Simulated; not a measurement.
# CaTiO3, r2SCAN0: a self-consistent calculation at fixed positions

Program: an electronic-structure code (development build), plane waves with its own PAW datasets. The cell is a known structure type with other elements put in, at an estimated volume. It was generated, and needn't be a real material.

## Input

Lengths are in Å, energies in eV and positions fractional. Keys for the starting density, mixing and convergence are left out.

```yaml
crystal:
  lattice:
    - [3.79883994, 0.0, 0.0]
    - [0.0, 3.79883994, 0.0]
    - [0.0, 0.0, 3.79883994]
  atoms:
    - { symbol: Ca, position: [0.0, 0.0, 0.0] }
    - { symbol: Ti, position: [0.5, 0.5, 0.5], spin: 1.0 }
    - { symbol: O, position: [0.0, 0.5, 0.5] }
    - { symbol: O, position: [0.5, 0.0, 0.5] }
    - { symbol: O, position: [0.5, 0.5, 0.0] }
kpoints:
  mp_grid: { grid: [3, 3, 3], shift: [0, 0, 0] }
magnetization:
  spin_polarized: true
scf:
  occupations: { method: fermi_dirac }
hamiltonian:
  pseudopotentials: { kind: paw }
  xc: r2scan0
basis:
  ecutwfc: 500
```

## Result

The hybrid ran on the mesh above. Its free energy and density were then corrected to a 5×5×5 mesh, by adding the change that an r2SCAN run showed between the two meshes.

- Free energy: -6038.2420 eV per cell, -1207.6484 eV per atom (its zero depends on the PAW datasets)
- Valence electrons: 40
- k-points at the start of the run: 4
- Spin: collinear, with every site's spin moment under 0.01 μB

Electrons near each atom are the smooth valence density's integral over a sphere (radii in Å: Ca 1.40, Ti 1.40, O 0.95). The spheres may overlap, only waves up to 11 Å⁻¹ are summed, and the values aren't ionic charges.

| Atom | Electrons |
|---|---|
| Ca 1 | 8.32 |
| Ti 2 | 12.50 |
| O 3 | 5.85 |
| O 4 | 5.85 |
| O 5 | 5.85 |

Long-wave Fourier components of the smooth valence density, as its integral over the cell times exp(-iG·r), in electrons:

| h k l | d, Å | Re | Im |
|---|---|---|---|
| 0 0 1 | 3.799 | -6.84 | 0.00 |
| 0 1 0 | 3.799 | -6.84 | 0.00 |
| 1 0 0 | 3.799 | -6.84 | 0.00 |
| 0 1 1 | 2.686 | 7.27 | 0.00 |
| 0 1 -1 | 2.686 | 7.27 | 0.00 |
| 1 0 1 | 2.686 | 7.27 | 0.00 |
| 1 0 -1 | 2.686 | 7.27 | 0.00 |
| 1 1 0 | 2.686 | 7.27 | 0.00 |
| 1 -1 0 | 2.686 | 7.27 | 0.00 |
| 1 1 1 | 2.193 | 9.18 | 0.00 |
| 1 1 -1 | 2.193 | 9.18 | 0.00 |
| 1 -1 1 | 2.193 | 9.18 | 0.00 |
| 1 -1 -1 | 2.193 | 9.18 | 0.00 |
| 0 0 2 | 1.899 | 16.2 | 0.00 |

This state isn't known to be the ground state. A hybrid can settle in a wrong state on a partly filled d or f shell, so these values are doubtful.
